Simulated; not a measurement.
# Hf2Ge4, a composed functional: a self-consistent calculation at fixed positions

Program: an electronic-structure code (development build), plane waves with its own PAW datasets. The cell is a known structure type with other elements put in, at an estimated volume, with no exact symmetry. It was generated, and needn't be a real material.

## Input

Lengths are in Å, energies in eV and positions fractional. Keys for the starting density, mixing and convergence are left out.

```yaml
crystal:
  lattice:
    - [3.92138968, 0.04125111, 0.03181173]
    - [1.87958591, -7.63243706, -0.20721331]
    - [-0.03151565, -0.11241561, -3.87017651]
  atoms:
    - { symbol: Hf, position: [0.093149, 0.794528, 0.7457] }
    - { symbol: Hf, position: [0.919465, 0.216327, 0.247635] }
    - { symbol: Ge, position: [0.753529, 0.494377, 0.76216] }
    - { symbol: Ge, position: [0.241709, 0.507437, 0.223427] }
    - { symbol: Ge, position: [0.459968, 0.124503, 0.801969] }
    - { symbol: Ge, position: [0.569083, 0.863679, 0.252182] }
kpoints:
  mp_grid: { grid: [5, 3, 5], shift: [0.0, 0.0, 0.5] }
magnetization:
  spin_polarized: false
scf:
  occupations: { method: fermi_dirac }
  lower_state_search: "off"
hamiltonian:
  pseudopotentials: { kind: paw }
  xc: { exchange: b88, correlation: lda }
basis:
  ecutwfc: 420
```

## Result

- Free energy: -49045.9149 eV per cell, -8174.3192 eV per atom (its zero depends on the PAW datasets)
- Energy extrapolated to zero smearing: -49045.8838 eV per cell
- Valence electrons: 108
- k-points at the start of the run: 38
- Spin: not polarised

Electrons near each atom are the smooth valence density's integral over a sphere (radii in Å: Hf 1.40, Ge 1.40). The spheres may overlap, only waves up to 11 Å⁻¹ are summed, and the values aren't ionic charges.

| Atom | Electrons |
|---|---|
| Hf 1 | 23.96 |
| Hf 2 | 23.95 |
| Ge 3 | 13.02 |
| Ge 4 | 13.02 |
| Ge 5 | 13.10 |
| Ge 6 | 13.09 |

Long-wave Fourier components of the smooth valence density, as its integral over the cell times exp(-iG·r), in electrons:

| h k l | d, Å | Re | Im |
|---|---|---|---|
| 0 1 0 | 7.642 | 3.43 | 0.40 |
| 0 0 1 | 3.865 | 5.84 | -0.46 |
| 0 2 0 | 3.821 | -14.8 | 2.04 |
| 1 0 0 | 3.816 | 14.3 | 0.54 |
| 1 1 0 | 3.779 | 8.80 | -1.01 |
| 0 1 1 | 3.532 | -21.5 | -1.92 |
| 0 1 -1 | 3.371 | 20.2 | -4.47 |
| 1 -1 0 | 3.138 | -20.0 | 1.04 |
| 1 2 0 | 3.077 | -24.1 | 2.05 |
| 0 2 1 | 2.800 | 3.50 | -1.04 |
| 1 0 -1 | 2.756 | -7.48 | -0.21 |
| 1 1 -1 | 2.703 | 10.1 | -0.82 |
| 1 1 1 | 2.701 | -15.1 | 4.58 |
| 1 0 1 | 2.676 | 1.78 | -2.26 |

This state isn't known to be the ground state.
